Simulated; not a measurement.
# HgY, PBE: a self-consistent calculation at fixed positions

Program: an electronic-structure code (development build), plane waves with its own PAW datasets. The cell is a known structure type with other elements put in, then strained and with its atoms displaced. It was generated, and needn't be a real material.

## Input

Lengths are in Å, energies in eV and positions fractional. Keys for the starting density, mixing and convergence are left out.

```yaml
crystal:
  lattice:
    - [3.699769, 0.021507, -0.140277]
    - [0.021507, 3.699857, -0.038073]
    - [-0.140277, -0.038073, 3.684192]
  atoms:
    - { symbol: Hg, position: [0.024628, 0.997392, 0.996561] }
    - { symbol: "Y", position: [0.497647, 0.504559, 0.501916] }
kpoints:
  mp_grid: { grid: [5, 5, 5], shift: [0.5, 0.0, 0.5] }
magnetization:
  spin_polarized: false
scf:
  occupations: { method: fermi_dirac }
  lower_state_search: "off"
hamiltonian:
  pseudopotentials: { kind: paw }
  xc: pbe
basis:
  ecutwfc: 420
```

## Result

- Free energy: -17663.1612 eV per cell, -8831.5806 eV per atom (its zero depends on the PAW datasets)
- Energy extrapolated to zero smearing: -17663.1301 eV per cell
- Valence electrons: 31
- k-points at the start of the run: 63
- Spin: not polarised

Electrons near each atom are the smooth valence density's integral over a sphere (radii in Å: Hg 1.40, Y 1.40). The spheres may overlap, only waves up to 11 Å⁻¹ are summed, and the values aren't ionic charges.

| Atom | Electrons |
|---|---|
| Hg 1 | 18.70 |
| Y 2 | 8.82 |

Long-wave Fourier components of the smooth valence density, as its integral over the cell times exp(-iG·r), in electrons:

| h k l | d, Å | Re | Im |
|---|---|---|---|
| 0 1 0 | 3.699 | 8.12 | 0.43 |
| 1 0 0 | 3.692 | 7.93 | -2.34 |
| 0 0 1 | 3.676 | 8.09 | 0.39 |
| 1 0 -1 | 2.709 | 15.8 | -1.87 |
| 0 1 -1 | 2.634 | 15.4 | -0.13 |
| 1 1 0 | 2.627 | 15.3 | -1.58 |
| 1 -1 0 | 2.599 | 15.0 | -1.67 |
| 0 1 1 | 2.582 | 15.1 | 0.23 |
| 1 0 1 | 2.511 | 14.5 | -1.38 |
| 1 1 -1 | 2.209 | 5.28 | -1.41 |
| 1 -1 -1 | 2.163 | 5.09 | -1.84 |
| 1 -1 1 | 2.084 | 4.92 | -1.31 |
| 1 1 1 | 2.071 | 4.91 | -0.86 |
| 0 2 0 | 1.850 | 9.14 | 0.09 |

This state isn't known to be the ground state.
